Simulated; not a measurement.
# Cd4P6Br2, a composed functional: a self-consistent calculation at fixed positions

Program: an electronic-structure code (development build), plane waves with its own PAW datasets. The cell matches entry 1001296 of the Crystallography Open Database, at 1.045 times its volume per atom.

## Input

Lengths are in Å, energies in eV and positions fractional. Keys for the starting density, mixing and convergence are left out.

```yaml
crystal:
  lattice:
    - [4.09862685, 4.61165294, 0.0]
    - [4.09862685, -4.61165294, 0.0]
    - [1.36715618, 0.0, -7.52295169]
  atoms:
    - { symbol: Cd, position: [0.147, 0.853, 0.0] }
    - { symbol: Cd, position: [0.853, 0.147, 0.5] }
    - { symbol: Cd, position: [0.651, 0.357, 0.92] }
    - { symbol: Cd, position: [0.357, 0.651, 0.42] }
    - { symbol: P, position: [0.168, 0.092, 0.685] }
    - { symbol: P, position: [0.092, 0.168, 0.185] }
    - { symbol: P, position: [0.042, 0.458, 0.995] }
    - { symbol: P, position: [0.458, 0.042, 0.495] }
    - { symbol: P, position: [0.418, 0.338, 0.21] }
    - { symbol: P, position: [0.338, 0.418, 0.71] }
    - { symbol: Br, position: [0.623, 0.875, 0.93] }
    - { symbol: Br, position: [0.875, 0.623, 0.43] }
kpoints:
  mp_grid: { grid: [3, 3, 3], shift: [0.5, 0.5, 0.0] }
magnetization:
  spin_polarized: false
scf:
  occupations: { method: fermi_dirac }
  lower_state_search: "off"
hamiltonian:
  pseudopotentials: { kind: paw }
  xc: { exchange: { slater: 0.53, rpbe: 0.47 }, correlation: lyp }
basis:
  ecutwfc: 420
```

## Result

- Free energy: -42457.3748 eV per cell, -3538.1146 eV per atom (its zero depends on the PAW datasets)
- Energy extrapolated to zero smearing: -42457.3734 eV per cell
- Valence electrons: 124
- k-points at the start of the run: 10
- Spin: not polarised

Electrons near each atom are the smooth valence density's integral over a sphere (radii in Å: Cd 1.40, P 1.39, Br 1.40). The spheres may overlap, only waves up to 11 Å⁻¹ are summed, and the values aren't ionic charges.

| Atom | Electrons |
|---|---|
| Cd 1 | 18.77 |
| Cd 2 | 18.77 |
| Cd 3 | 18.76 |
| Cd 4 | 18.76 |
| P 5 | 4.66 |
| P 6 | 4.66 |
| P 7 | 4.47 |
| P 8 | 4.47 |
| P 9 | 4.47 |
| P 10 | 4.47 |
| Br 11 | 6.02 |
| Br 12 | 6.02 |

Long-wave Fourier components of the smooth valence density, as the integral over the cell of the density times exp(-iG·r), in electrons:

| h k l | d, Å | Re | Im |
|---|---|---|---|
| 0 1 0 | 6.071 | -0.33 | -4.15 |
| 1 0 0 | 6.071 | -0.33 | -4.15 |
| 0 1 1 | 5.070 | 10.1 | 5.17 |
| 1 0 1 | 5.070 | -10.1 | -5.17 |
| 1 -1 0 | 4.612 | -12.4 | 0.00 |
| 0 1 -1 | 4.441 | -11.2 | 0.28 |
| 1 0 -1 | 4.441 | 11.2 | -0.28 |
| 1 1 0 | 4.033 | 48.4 | -1.66 |
| 1 -1 1 | 3.932 | 10.5 | -45.5 |
| 1 -1 -1 | 3.932 | -10.5 | -45.5 |
| 0 0 2 | 3.761 | 49.1 | 26.0 |
| 0 1 2 | 3.410 | 1.02 | -8.46 |
| 1 0 2 | 3.410 | 1.02 | -8.46 |
| 0 2 0 | 3.036 | -11.6 | 0.30 |

This state isn't known to be the ground state.
